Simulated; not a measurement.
# Sr2Co3O4Br2, PBE +U: a self-consistent calculation at fixed positions

Program: an electronic-structure code (development build), plane waves with its own PAW datasets. The cell is a known structure type with other elements put in, at an estimated volume. It was generated, and needn't be a real material.

## Input

Lengths are in Å, energies in eV and positions fractional. Keys for the starting density, mixing and convergence are left out.

```yaml
crystal:
  lattice:
    - [0.0, 5.416408, 0.0]
    - [5.416408, 0.0, 0.0]
    - [2.708204, 2.708204, -6.565014]
  atoms:
    - { symbol: Sr, position: [0.369, 0.369, 0.262] }
    - { symbol: Sr, position: [0.631, 0.631, 0.738] }
    - { symbol: Co, position: [0.5, 0.0, 0.0], spin: 3.0 }
    - { symbol: Co, position: [0.0, 0.5, 0.0], spin: -3.0 }
    - { symbol: Co, position: [0.0, 0.0, 0.0], spin: 3.0 }
    - { symbol: O, position: [0.25, 0.25, 0.0] }
    - { symbol: O, position: [0.25, 0.75, 0.0] }
    - { symbol: O, position: [0.75, 0.75, 0.0] }
    - { symbol: O, position: [0.75, 0.25, 0.0] }
    - { symbol: Br, position: [0.75, 0.25, 0.5] }
    - { symbol: Br, position: [0.25, 0.75, 0.5] }
kpoints:
  mp_grid: { grid: [4, 4, 3], shift: [0.5, 0.5, 0.0] }
magnetization:
  spin_polarized: true
scf:
  occupations: { method: fermi_dirac }
hamiltonian:
  pseudopotentials: { kind: paw }
  xc: pbe
  hubbard:
    sites: [{ species: Co, l: d, u_eff: 6.87 }]
    projectors: all-electron-ortho-atomic
basis:
  ecutwfc: 420
```

## Result

- Free energy: -30303.0615 eV per cell, -2754.8238 eV per atom (its zero depends on the PAW datasets)
- Energy extrapolated to zero smearing: -30303.0615 eV per cell
- Valence electrons: 109
- k-points at the start of the run: 24
- Spin: collinear
- Total spin moment of the cell: about 3.0 μB

Electrons near each atom are the smooth valence density's integral over a sphere (radii in Å: Sr 1.40, Co 1.39, O 0.95, Br 1.40). The spheres may overlap, only waves up to 11 Å⁻¹ are summed, and the values aren't ionic charges. The spin moments are the program's own, from other spheres that don't overlap.

| Atom | Electrons | Spin moment, μB |
|---|---|---|
| Sr 1 | 8.10 | 0.01 |
| Sr 2 | 8.10 | 0.01 |
| Co 3 | 17.14 | 2.45 |
| Co 4 | 17.14 | -2.45 |
| Co 5 | 17.16 | 2.49 |
| O 6 | 5.80 | 0.05 |
| O 7 | 5.80 | 0.05 |
| O 8 | 5.80 | 0.05 |
| O 9 | 5.80 | 0.05 |
| Br 10 | 6.14 | 0.00 |
| Br 11 | 6.14 | 0.00 |

Long-wave Fourier components of the smooth valence density, as its integral over the cell times exp(-iG·r), in electrons:

| h k l | d, Å | Re | Im |
|---|---|---|---|
| 0 0 1 | 6.565 | 57.1 | 0.00 |
| 0 1 0 | 5.007 | 5.09 | 0.00 |
| 0 1 1 | 5.007 | 5.09 | 0.00 |
| 1 0 0 | 5.007 | 5.08 | 0.00 |
| 1 0 1 | 5.007 | 5.08 | 0.00 |
| 1 1 1 | 3.830 | -10.2 | 0.00 |
| 1 -1 0 | 3.830 | -10.2 | 0.00 |
| 0 1 2 | 3.404 | 21.5 | 0.00 |
| 0 1 -1 | 3.404 | 21.5 | 0.00 |
| 1 0 2 | 3.404 | 21.5 | 0.00 |
| 1 0 -1 | 3.404 | 21.5 | 0.00 |
| 1 1 0 | 3.308 | -6.89 | 0.00 |
| 1 1 2 | 3.308 | -6.89 | 0.00 |
| 1 -1 1 | 3.308 | -6.89 | 0.00 |

This state isn't known to be the ground state.
